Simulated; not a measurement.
# SiSbZn2S8Li4, r2SCAN: a self-consistent calculation at fixed positions

Program: an electronic-structure code (development build), plane waves with its own PAW datasets. The cell is a crystal's, with a point defect. It was generated, and needn't be a real material.

## Input

Lengths are in Å, energies in eV and positions fractional. Keys for the starting density, mixing and convergence are left out.

```yaml
crystal:
  lattice:
    - [6.300685, -0.035691, -0.104857]
    - [-0.037484, 6.726777, 0.010834]
    - [-0.229148, 0.013549, 7.859934]
  atoms:
    - { symbol: Si, position: [0.839671, 0.31387, 0.060586] }
    - { symbol: Sb, position: [0.291586, 0.689307, 0.487362] }
    - { symbol: Zn, position: [0.274323, 0.190969, 0.782273] }
    - { symbol: Zn, position: [0.81466, 0.851195, 0.264968] }
    - { symbol: S, position: [0.193233, 0.309994, 0.019106] }
    - { symbol: S, position: [0.627013, 0.672657, 0.510536] }
    - { symbol: S, position: [0.695226, 0.13886, 0.764026] }
    - { symbol: S, position: [0.145284, 0.810968, 0.272081] }
    - { symbol: S, position: [0.705276, 0.631678, 0.037886] }
    - { symbol: S, position: [0.197005, 0.381222, 0.505284] }
    - { symbol: S, position: [0.677602, 0.156614, 0.248146] }
    - { symbol: S, position: [0.221198, 0.820397, 0.755492] }
    - { symbol: Li, position: [0.329507, 0.204018, 0.29529] }
    - { symbol: Li, position: [0.806224, 0.821229, 0.765414] }
    - { symbol: Li, position: [0.318909, 0.686556, 0.020709] }
    - { symbol: Li, position: [0.812579, 0.342024, 0.540159] }
kpoints:
  mp_grid: { grid: [3, 3, 3], shift: [0.5, 0.5, 0.0] }
magnetization:
  spin_polarized: false
scf:
  occupations: { method: methfessel_paxton, width: 0.1605 }
  lower_state_search: "off"
hamiltonian:
  pseudopotentials: { kind: paw }
  xc: r2scan
total_charge: -1
basis:
  ecutwfc: 500
```

## Result

- Free energy: -21859.3632 eV per cell, -1366.2102 eV per atom (its zero depends on the PAW datasets)
- Energy extrapolated to zero smearing: -21859.3620 eV per cell
- Valence electrons: 104
- k-points at the start of the run: 14
- Spin: not polarised

Electrons near each atom are the smooth valence density's integral over a sphere (radii in Å: Si 1.40, Sb 1.40, Zn 1.40, S 1.32, Li 1.40). The spheres may overlap, only waves up to 11 Å⁻¹ are summed, and the values aren't ionic charges.

| Atom | Electrons |
|---|---|
| Si 1 | 3.46 |
| Sb 2 | 14.05 |
| Zn 3 | 11.27 |
| Zn 4 | 11.60 |
| S 5 | 5.55 |
| S 6 | 5.66 |
| S 7 | 5.28 |
| S 8 | 5.88 |
| S 9 | 5.40 |
| S 10 | 5.66 |
| S 11 | 5.58 |
| S 12 | 5.46 |
| Li 13 | 3.02 |
| Li 14 | 2.84 |
| Li 15 | 2.82 |
| Li 16 | 2.75 |

Long-wave Fourier components of the smooth valence density, as its integral over the cell times exp(-iG·r), in electrons:

| h k l | d, Å | Re | Im |
|---|---|---|---|
| 0 0 1 | 7.855 | -9.74 | -3.18 |
| 0 1 0 | 6.726 | 2.65 | 9.21 |
| 1 0 0 | 6.295 | -1.14 | -11.0 |
| 0 1 1 | 5.117 | 18.9 | -13.7 |
| 0 1 -1 | 5.102 | -9.20 | -13.5 |
| 1 0 -1 | 5.026 | -11.7 | 13.9 |
| 1 0 1 | 4.806 | 18.6 | 3.53 |
| 1 -1 0 | 4.622 | 6.03 | 6.34 |
| 1 1 0 | 4.571 | -1.44 | 8.15 |
| 1 -1 -1 | 4.047 | 5.01 | -6.69 |
| 1 1 -1 | 4.005 | -21.6 | 0.73 |
| 0 0 2 | 3.928 | -6.66 | 4.48 |
| 1 -1 1 | 3.923 | 12.6 | -9.52 |
| 1 1 1 | 3.898 | -0.58 | -7.27 |

This state isn't known to be the ground state.
